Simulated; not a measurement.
# W8C4, r2SCAN: a self-consistent calculation at fixed positions

Program: an electronic-structure code (development build), plane waves with its own PAW datasets. The system is an isolated atom, molecule or cluster in a periodic box.

## Input

Lengths are in Å, energies in eV and positions fractional. Keys for the starting density, mixing and convergence are left out.

```yaml
crystal:
  lattice:
    - [14.761191, 0.0, 0.0]
    - [0.0, 14.761191, 0.0]
    - [0.0, 0.0, 14.761191]
  atoms:
    - { symbol: W, position: [0.5, 0.5, 0.5] }
    - { symbol: W, position: [0.5, 0.5, 0.315330433] }
    - { symbol: C, position: [0.500000944, 0.391051937, 0.407665216] }
    - { symbol: W, position: [0.688702566, 0.5, 0.5] }
    - { symbol: W, position: [0.311297434, 0.5, 0.5] }
    - { symbol: W, position: [0.5, 0.5, 0.684669567] }
    - { symbol: C, position: [0.594352226, 0.554473214, 0.407665216] }
    - { symbol: W, position: [0.405648717, 0.663421277, 0.5] }
    - { symbol: C, position: [0.405649661, 0.554473214, 0.407665216] }
    - { symbol: C, position: [0.405649661, 0.554473214, 0.592334784] }
    - { symbol: W, position: [0.688702566, 0.5, 0.315330433] }
    - { symbol: W, position: [0.311297434, 0.5, 0.315330433] }
kpoints:
  mp_grid: { grid: [1, 1, 1], shift: [0.0, 0.0, 0.0] }
magnetization:
  spin_polarized: false
scf:
  occupations: { method: gaussian, width: 0.1325 }
  lower_state_search: "off"
hamiltonian:
  pseudopotentials: { kind: paw }
  xc: r2scan
basis:
  ecutwfc: 500
```

## Result

- Free energy: -84138.7909 eV per cell, -7011.5659 eV per atom (its zero depends on the PAW datasets)
- Energy extrapolated to zero smearing: -84138.7020 eV per cell
- Valence electrons: 128
- k-points at the start of the run: 1
- Spin: not polarised

Electrons near each atom are the smooth valence density's integral over a sphere (radii in Å: W 1.40, C 1.06). The spheres may overlap, only waves up to 11 Å⁻¹ are summed, and the values aren't ionic charges.

| Atom | Electrons |
|---|---|
| W 1 | 12.88 |
| W 2 | 12.58 |
| C 3 | 3.45 |
| W 4 | 12.19 |
| W 5 | 12.43 |
| W 6 | 12.12 |
| C 7 | 3.90 |
| W 8 | 12.37 |
| C 9 | 4.12 |
| C 10 | 3.94 |
| W 11 | 12.22 |
| W 12 | 12.25 |

Long-wave Fourier components of the smooth valence density, as its integral over the cell times exp(-iG·r), in electrons:

| h k l | d, Å | Re | Im |
|---|---|---|---|
| 0 0 1 | 14.761 | -89.2 | -29.2 |
| 0 1 0 | 14.761 | -116 | 13.0 |
| 1 0 0 | 14.761 | -86.3 | -9.71 |
| 0 1 1 | 10.438 | 78.3 | 15.4 |
| 0 1 -1 | 10.438 | 79.8 | -40.0 |
| 1 0 1 | 10.438 | 61.0 | 22.0 |
| 1 0 -1 | 10.438 | 58.5 | -4.00 |
| 1 1 0 | 10.438 | 84.0 | -3.94 |
| 1 -1 0 | 10.438 | 70.2 | 15.7 |
| 1 1 1 | 8.522 | -58.9 | -7.64 |
| 1 1 -1 | 8.522 | -58.3 | 15.7 |
| 1 -1 1 | 8.522 | -47.3 | -27.3 |
| 1 -1 -1 | 8.522 | -43.3 | -2.26 |
| 0 0 2 | 7.381 | 21.8 | 25.3 |

This state isn't known to be the ground state.
